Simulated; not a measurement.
# LaSe, PBE: a self-consistent calculation at fixed positions

Program: an electronic-structure code (development build), plane waves with its own PAW datasets. The cell matches entry 1539378 of the Crystallography Open Database, at 1.049 times its volume per atom.

## Input

Lengths are in Å, energies in eV and positions fractional. Keys for the starting density, mixing and convergence are left out.

```yaml
crystal:
  lattice:
    - [0.0, 3.070709, 3.070709]
    - [3.070709, 0.0, 3.070709]
    - [3.070709, 3.070709, 0.0]
  atoms:
    - { symbol: La, position: [0.0, 0.0, 0.0] }
    - { symbol: Se, position: [0.5, 0.5, 0.5] }
kpoints:
  mp_grid: { grid: [5, 5, 5], shift: [0.0, 0.0, 0.0] }
magnetization:
  spin_polarized: false
scf:
  occupations: { method: fermi_dirac, width: 0.0261 }
  lower_state_search: "off"
hamiltonian:
  pseudopotentials: { kind: paw }
  xc: pbe
basis:
  ecutwfc: 420
```

## Result

- Free energy: -11723.1654 eV per cell, -5861.5827 eV per atom (its zero depends on the PAW datasets)
- Energy extrapolated to zero smearing: -11723.1620 eV per cell
- Valence electrons: 27
- k-points at the start of the run: 10
- Spin: not polarised

Electrons near each atom are the smooth valence density's integral over a sphere (radii in Å: La 1.40, Se 1.40). The spheres may overlap, only waves up to 11 Å⁻¹ are summed, and the values aren't ionic charges.

| Atom | Electrons |
|---|---|
| La 1 | 8.17 |
| Se 2 | 15.13 |

Long-wave Fourier components of the smooth valence density, as its integral over the cell times exp(-iG·r), in electrons:

| h k l | d, Å | Re | Im |
|---|---|---|---|
| 0 0 1 | 3.546 | -6.92 | 0.00 |
| 0 1 0 | 3.546 | -6.92 | 0.00 |
| 1 0 0 | 3.546 | -6.92 | 0.00 |
| 1 1 1 | 3.546 | -6.92 | 0.00 |
| 0 1 1 | 3.071 | 15.2 | 0.00 |
| 1 0 1 | 3.071 | 15.2 | 0.00 |
| 1 1 0 | 3.071 | 15.2 | 0.00 |
| 0 1 -1 | 2.171 | 10.3 | 0.00 |
| 1 0 -1 | 2.171 | 10.3 | 0.00 |
| 1 1 2 | 2.171 | 10.3 | 0.00 |
| 1 2 1 | 2.171 | 10.3 | 0.00 |
| 1 -1 0 | 2.171 | 10.3 | 0.00 |
| 2 1 1 | 2.171 | 10.3 | 0.00 |
| 0 1 2 | 1.852 | -6.09 | 0.00 |

This state isn't known to be the ground state.
